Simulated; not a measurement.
# Sc3Au3Si3, PBE: a self-consistent calculation at fixed positions

Program: an electronic-structure code (development build), plane waves with its own PAW datasets. The cell is a crystal's, with a point defect. It was generated, and needn't be a real material.

## Input

Lengths are in Å, energies in eV and positions fractional. Keys for the starting density, mixing and convergence are left out.

```yaml
crystal:
  lattice:
    - [6.637933, -0.064189, -0.255604]
    - [-3.374556, 5.841331, -0.056262]
    - [-0.151843, -0.12626, 4.121375]
  atoms:
    - { symbol: Sc, position: [0.282708, 0.029393, 0.977492] }
    - { symbol: Au, position: [0.755346, 0.738408, 0.00259] }
    - { symbol: Au, position: [0.986045, 0.229621, 0.982814] }
    - { symbol: Si, position: [0.381967, 0.682076, 0.995838] }
    - { symbol: Si, position: [0.716336, 0.364216, 0.987578] }
    - { symbol: Si, position: [0.989059, 0.99858, 0.522023] }
    - { symbol: Au, position: [0.643511, 0.011679, 0.465367] }
    - { symbol: Sc, position: [0.41044, 0.463722, 0.57547] }
    - { symbol: Sc, position: [0.023531, 0.606739, 0.528422] }
kpoints:
  mp_grid: { grid: [3, 3, 5], shift: [0.5, 0.0, 0.5] }
magnetization:
  spin_polarized: false
scf:
  occupations: { method: gaussian, width: 0.2679 }
  lower_state_search: "off"
hamiltonian:
  pseudopotentials: { kind: paw }
  xc: pbe
basis:
  ecutwfc: 420
```

## Result

- Free energy: -47765.1566 eV per cell, -5307.2396 eV per atom (its zero depends on the PAW datasets)
- Energy extrapolated to zero smearing: -47765.0823 eV per cell
- Valence electrons: 102
- k-points at the start of the run: 23
- Spin: not polarised

Electrons near each atom are the smooth valence density's integral over a sphere (radii in Å: Sc 1.40, Au 1.40, Si 1.40). The spheres may overlap, only waves up to 11 Å⁻¹ are summed, and the values aren't ionic charges.

| Atom | Electrons |
|---|---|
| Sc 1 | 9.71 |
| Au 2 | 18.25 |
| Au 3 | 18.11 |
| Si 4 | 3.73 |
| Si 5 | 3.64 |
| Si 6 | 3.82 |
| Au 7 | 17.96 |
| Sc 8 | 9.78 |
| Sc 9 | 9.59 |

Long-wave Fourier components of the smooth valence density, as the integral over the cell of the density times exp(-iG·r), in electrons:

| h k l | d, Å | Re | Im |
|---|---|---|---|
| 1 -1 0 | 5.809 | 6.69 | 16.7 |
| 0 1 0 | 5.800 | 10.0 | 1.30 |
| 1 0 0 | 5.696 | 6.27 | 16.5 |
| 0 0 1 | 4.106 | 9.89 | 4.99 |
| 1 0 -1 | 3.495 | 10.1 | 0.47 |
| 0 1 -1 | 3.456 | 1.60 | 2.79 |
| 1 -1 -1 | 3.410 | 17.8 | -7.10 |
| 1 -2 0 | 3.373 | -23.1 | -2.86 |
| 2 -1 0 | 3.311 | -14.2 | 5.15 |
| 1 1 0 | 3.307 | -15.5 | 0.06 |
| 1 -1 1 | 3.299 | 19.9 | 0.58 |
| 0 1 1 | 3.255 | 4.68 | -8.25 |
| 1 0 1 | 3.188 | 19.6 | 3.33 |
| 2 -2 0 | 2.904 | 0.37 | -2.96 |

This state isn't known to be the ground state.
